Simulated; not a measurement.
# CeAuEu, a composed functional: a self-consistent calculation at fixed positions

Program: an electronic-structure code (development build), plane waves with its own PAW datasets. The cell is a known structure type with other elements put in, then strained and with its atoms displaced. It was generated, and needn't be a real material.

## Input

Lengths are in Å, energies in eV and positions fractional. Keys for the starting density, mixing and convergence are left out.

```yaml
crystal:
  lattice:
    - [-0.014994, 3.458886, 3.46648]
    - [3.466233, -0.001285, 3.452771]
    - [3.46228, 3.441225, 0.002667]
  atoms:
    - { symbol: Ce, position: [0.00763, 0.027179, 0.938541] }
    - { symbol: Au, position: [0.199914, 0.254641, 0.262899] }
    - { symbol: Eu, position: [0.510931, 0.526788, 0.456053] }
kpoints:
  mp_grid: { grid: [5, 5, 5], shift: [0.0, 0.0, 0.5] }
magnetization:
  spin_polarized: false
scf:
  occupations: { method: fermi_dirac }
  lower_state_search: "off"
hamiltonian:
  pseudopotentials: { kind: paw }
  xc: { exchange: slater, correlation: lyp }
basis:
  ecutwfc: 420
```

## Result

- Free energy: -27563.3913 eV per cell, -9187.7971 eV per atom (its zero depends on the PAW datasets)
- Energy extrapolated to zero smearing: -27562.9036 eV per cell
- Valence electrons: 48
- k-points at the start of the run: 63
- Spin: not polarised

Electrons near each atom are the smooth valence density's integral over a sphere (radii in Å: Ce 1.40, Au 1.40, Eu 1.40). The spheres may overlap, only waves up to 11 Å⁻¹ are summed, and the values aren't ionic charges.

| Atom | Electrons |
|---|---|
| Ce 1 | 9.44 |
| Au 2 | 18.09 |
| Eu 3 | 14.88 |

Long-wave Fourier components of the smooth valence density, as its integral over the cell times exp(-iG·r), in electrons:

| h k l | d, Å | Re | Im |
|---|---|---|---|
| 1 0 0 | 4.013 | -0.69 | -13.1 |
| 0 1 0 | 3.992 | -5.51 | -13.4 |
| 1 1 1 | 3.990 | -8.18 | 14.6 |
| 0 0 1 | 3.986 | -6.43 | -14.9 |
| 0 1 1 | 3.472 | 3.22 | 3.83 |
| 1 1 0 | 3.458 | 3.41 | -7.46 |
| 1 0 1 | 3.451 | 3.09 | 1.05 |
| 1 -1 0 | 2.454 | 19.6 | 4.31 |
| 1 0 -1 | 2.454 | 18.7 | -0.28 |
| 2 1 1 | 2.448 | 18.9 | 4.76 |
| 1 2 1 | 2.446 | 19.9 | 0.61 |
| 1 1 2 | 2.441 | 19.2 | 5.11 |
| 0 1 -1 | 2.437 | 18.8 | -4.41 |
| 1 -1 -1 | 2.098 | -7.55 | 7.37 |

This state isn't known to be the ground state.
